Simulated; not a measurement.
# Bi8La, BLYP: a self-consistent calculation at fixed positions

Program: an electronic-structure code (development build), plane waves with its own PAW datasets. The system is an isolated atom, molecule or cluster in a periodic box.

## Input

Lengths are in Å, energies in eV and positions fractional. Keys for the starting density, mixing and convergence are left out.

```yaml
crystal:
  lattice:
    - [13.910446, 0.0, 0.0]
    - [0.0, 13.910446, 0.0]
    - [0.0, 0.0, 13.910446]
  atoms:
    - { symbol: Bi, position: [0.357150963, 0.357150963, 0.357150963] }
    - { symbol: La, position: [0.5, 0.5, 0.5] }
    - { symbol: Bi, position: [0.357150963, 0.357150963, 0.642849037] }
    - { symbol: Bi, position: [0.357150963, 0.642849037, 0.357150963] }
    - { symbol: Bi, position: [0.357150963, 0.642849037, 0.642849037] }
    - { symbol: Bi, position: [0.642849037, 0.357150963, 0.357150963] }
    - { symbol: Bi, position: [0.642849037, 0.357150963, 0.642849037] }
    - { symbol: Bi, position: [0.642849037, 0.642849037, 0.357150963] }
    - { symbol: Bi, position: [0.642849037, 0.642849037, 0.642849037] }
kpoints:
  mp_grid: { grid: [1, 1, 1], shift: [0.0, 0.0, 0.0] }
magnetization:
  spin_polarized: false
scf:
  occupations: { method: fermi_dirac }
  lower_state_search: "off"
hamiltonian:
  pseudopotentials: { kind: paw }
  xc: blyp
total_charge: 1
basis:
  ecutwfc: 420
```

## Result

- Free energy: -105662.9450 eV per cell, -11740.3272 eV per atom (its zero depends on the PAW datasets)
- Energy extrapolated to zero smearing: -105662.6686 eV per cell
- Valence electrons: 130
- k-points at the start of the run: 1
- Spin: not polarised

Electrons near each atom are the smooth valence density's integral over a sphere (radii in Å: Bi 1.40, La 1.40). The spheres may overlap, only waves up to 11 Å⁻¹ are summed, and the values aren't ionic charges.

| Atom | Electrons |
|---|---|
| Bi 1 | 12.63 |
| La 2 | 8.16 |
| Bi 3 | 12.63 |
| Bi 4 | 12.63 |
| Bi 5 | 12.63 |
| Bi 6 | 12.63 |
| Bi 7 | 12.63 |
| Bi 8 | 12.63 |
| Bi 9 | 12.63 |

Long-wave Fourier components of the smooth valence density, as its integral over the cell times exp(-iG·r), in electrons:

| h k l | d, Å | Re | Im |
|---|---|---|---|
| 0 0 1 | 13.910 | -82.1 | 0.00 |
| 0 1 0 | 13.910 | -82.1 | 0.00 |
| 1 0 0 | 13.910 | -82.1 | 0.00 |
| 0 1 1 | 9.836 | 53.1 | 0.00 |
| 0 1 -1 | 9.836 | 53.1 | 0.00 |
| 1 0 1 | 9.836 | 53.1 | 0.00 |
| 1 0 -1 | 9.836 | 53.1 | 0.00 |
| 1 1 0 | 9.836 | 53.1 | 0.00 |
| 1 -1 0 | 9.836 | 53.1 | 0.00 |
| 1 1 1 | 8.031 | -35.4 | 0.00 |
| 1 1 -1 | 8.031 | -35.4 | 0.00 |
| 1 -1 1 | 8.031 | -35.4 | 0.00 |
| 1 -1 -1 | 8.031 | -35.4 | 0.00 |
| 0 0 2 | 6.955 | -13.9 | 0.00 |

This state isn't known to be the ground state.
